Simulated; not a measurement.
# Pb4Se2H10, r2SCAN: a self-consistent calculation at fixed positions

Program: an electronic-structure code (development build), plane waves with its own PAW datasets. The cell is a known structure type with other elements put in, at an estimated volume, with no exact symmetry. It was generated, and needn't be a real material.

## Input

Lengths are in Å, energies in eV and positions fractional. Keys for the starting density, mixing and convergence are left out.

```yaml
crystal:
  lattice:
    - [-0.02850847, 5.54970711, 0.01192776]
    - [6.84610216, -2.80929891, -0.08276161]
    - [3.14279429, -0.02881433, -6.32449348]
  atoms:
    - { symbol: Pb, position: [0.13564, 0.289217, 0.898254] }
    - { symbol: Pb, position: [0.879466, 0.688642, 0.095818] }
    - { symbol: Pb, position: [0.547252, 0.047321, 0.760632] }
    - { symbol: Pb, position: [0.484954, 0.94335, 0.278957] }
    - { symbol: Se, position: [0.834432, 0.651963, 0.659348] }
    - { symbol: Se, position: [0.158456, 0.346426, 0.35795] }
    - { symbol: H, position: [0.124137, 0.224277, 0.573213] }
    - { symbol: H, position: [0.896483, 0.797019, 0.403843] }
    - { symbol: H, position: [0.072458, 0.703017, 0.758543] }
    - { symbol: H, position: [0.380455, 0.310866, 0.257156] }
    - { symbol: H, position: [0.946119, 0.295955, 0.245272] }
    - { symbol: H, position: [0.668255, 0.696493, 0.774866] }
    - { symbol: H, position: [0.741093, 0.439842, 0.712067] }
    - { symbol: H, position: [0.279831, 0.579676, 0.284416] }
    - { symbol: H, position: [0.248499, 0.004484, 0.021988] }
    - { symbol: H, position: [0.765346, 0.010121, 0.993059] }
kpoints:
  mp_grid: { grid: [4, 3, 3], shift: [0.0, 0.0, 0.0] }
magnetization:
  spin_polarized: false
scf:
  occupations: { method: tetrahedron }
  lower_state_search: "off"
hamiltonian:
  pseudopotentials: { kind: paw }
  xc: r2scan
basis:
  ecutwfc: 500
```

## Result

- Free energy: -58783.9931 eV per cell, -3673.9996 eV per atom (its zero depends on the PAW datasets)
- Valence electrons: 98
- k-points at the start of the run: 19
- Spin: not polarised

Electrons near each atom are the smooth valence density's integral over a sphere (radii in Å: Pb 1.40, Se 1.40, H 0.66). The spheres may overlap, only waves up to 11 Å⁻¹ are summed, and the values aren't ionic charges.

| Atom | Electrons |
|---|---|
| Pb 1 | 11.99 |
| Pb 2 | 11.96 |
| Pb 3 | 12.01 |
| Pb 4 | 11.97 |
| Se 5 | 15.81 |
| Se 6 | 15.84 |
| H 7 | 0.78 |
| H 8 | 0.61 |
| H 9 | 0.69 |
| H 10 | 0.63 |
| H 11 | 0.71 |
| H 12 | 0.71 |
| H 13 | 0.83 |
| H 14 | 0.72 |
| H 15 | 0.60 |
| H 16 | 0.62 |

Long-wave Fourier components of the smooth valence density, as its integral over the cell times exp(-iG·r), in electrons:

| h k l | d, Å | Re | Im |
|---|---|---|---|
| 0 0 1 | 6.289 | 1.38 | 1.17 |
| 0 1 0 | 6.084 | -1.82 | 0.07 |
| 0 1 1 | 5.922 | 3.87 | 0.48 |
| 1 -1 0 | 5.063 | 0.79 | 1.66 |
| 1 0 0 | 5.035 | 9.61 | 1.77 |
| 1 -1 -1 | 4.378 | -11.1 | -4.10 |
| 1 0 1 | 4.341 | -11.1 | 1.16 |
| 0 1 -1 | 3.625 | 5.93 | -0.01 |
| 1 0 -1 | 3.618 | 16.9 | 0.66 |
| 1 -1 1 | 3.617 | 13.8 | -1.16 |
| 0 1 2 | 3.523 | 21.3 | 2.47 |
| 1 -2 -1 | 3.492 | 0.54 | 3.96 |
| 1 1 1 | 3.456 | 0.97 | 0.29 |
| 0 2 1 | 3.414 | 18.3 | -4.51 |

This state isn't known to be the ground state.
